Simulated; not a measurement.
# F6MnRb2Na, PBE: a self-consistent calculation at fixed positions

Program: an electronic-structure code (development build), plane waves with its own PAW datasets. The cell is strained, with displaced atoms. It was generated, and needn't be a real material.

## Input

Lengths are in Å, energies in eV and positions fractional. Keys for the starting density, mixing and convergence are left out.

```yaml
crystal:
  lattice:
    - [-0.13376, 5.824913, -0.009725]
    - [5.87042, -0.13376, -0.01396]
    - [2.878549, 2.852696, -4.283382]
  atoms:
    - { symbol: F, position: [0.221584, 0.211073, 0.573339] }
    - { symbol: F, position: [0.779585, 0.766979, 0.461701] }
    - { symbol: Mn, position: [0.003083, 0.001288, 0.020201] }
    - { symbol: Rb, position: [0.685216, 0.251725, 0.559555] }
    - { symbol: Rb, position: [0.281223, 0.743111, 0.491202] }
    - { symbol: F, position: [0.200903, 0.190952, 0.034939] }
    - { symbol: F, position: [0.206079, 0.835196, 0.990023] }
    - { symbol: F, position: [0.769828, 0.76394, 0.00136] }
    - { symbol: F, position: [0.752719, 0.225979, 0.012606] }
    - { symbol: Na, position: [0.516281, 0.533364, 0.95927] }
kpoints:
  mp_grid: { grid: [4, 4, 4], shift: [0.5, 0.5, 0.0] }
magnetization:
  spin_polarized: true
scf:
  occupations: { method: fermi_dirac }
hamiltonian:
  pseudopotentials: { kind: paw }
  xc: pbe
basis:
  ecutwfc: 420
```

## Result

- Free energy: -16777.3266 eV per cell, -1677.7327 eV per atom (its zero depends on the PAW datasets)
- Energy extrapolated to zero smearing: -16777.3114 eV per cell
- Valence electrons: 84
- k-points at the start of the run: 32
- Spin: collinear
- Total spin moment of the cell: about 4.0 μB

Electrons near each atom are the smooth valence density's integral over a sphere (radii in Å: F 0.96, Mn 1.40, Rb 1.40, Na 1.40). The spheres may overlap, only waves up to 11 Å⁻¹ are summed, and the values aren't ionic charges. The spin moments are the program's own, from other spheres that don't overlap.

| Atom | Electrons | Spin moment, μB |
|---|---|---|
| F 1 | 6.75 | 0.08 |
| F 2 | 6.77 | 0.08 |
| Mn 3 | 17.46 | 2.71 |
| Rb 4 | 7.51 | 0.00 |
| Rb 5 | 7.48 | 0.00 |
| F 6 | 6.89 | 0.07 |
| F 7 | 6.95 | 0.07 |
| F 8 | 6.73 | 0.02 |
| F 9 | 6.72 | 0.01 |
| Na 10 | 8.46 | 0.00 |

Long-wave Fourier components of the smooth valence density, as the integral over the cell of the density times exp(-iG·r), in electrons:

| h k l | d, Å | Re | Im |
|---|---|---|---|
| 0 1 1 | 4.847 | 15.0 | -3.20 |
| 0 1 0 | 4.825 | 14.0 | 1.17 |
| 1 0 1 | 4.818 | 12.2 | -2.77 |
| 1 0 0 | 4.802 | 8.03 | 0.83 |
| 0 0 1 | 4.271 | 20.9 | 2.00 |
| 1 -1 0 | 4.229 | 23.0 | -5.39 |
| 1 1 1 | 4.040 | 20.8 | -4.62 |
| 1 -1 -1 | 3.007 | 14.7 | -1.01 |
| 1 -1 1 | 3.004 | 16.3 | -2.40 |
| 1 1 2 | 2.944 | 14.1 | -2.42 |
| 0 2 1 | 2.933 | 16.9 | -1.52 |
| 1 1 0 | 2.927 | 14.9 | -4.98 |
| 2 0 1 | 2.910 | 14.7 | -5.48 |
| 0 1 2 | 2.567 | -2.61 | -3.05 |

This state isn't known to be the ground state.
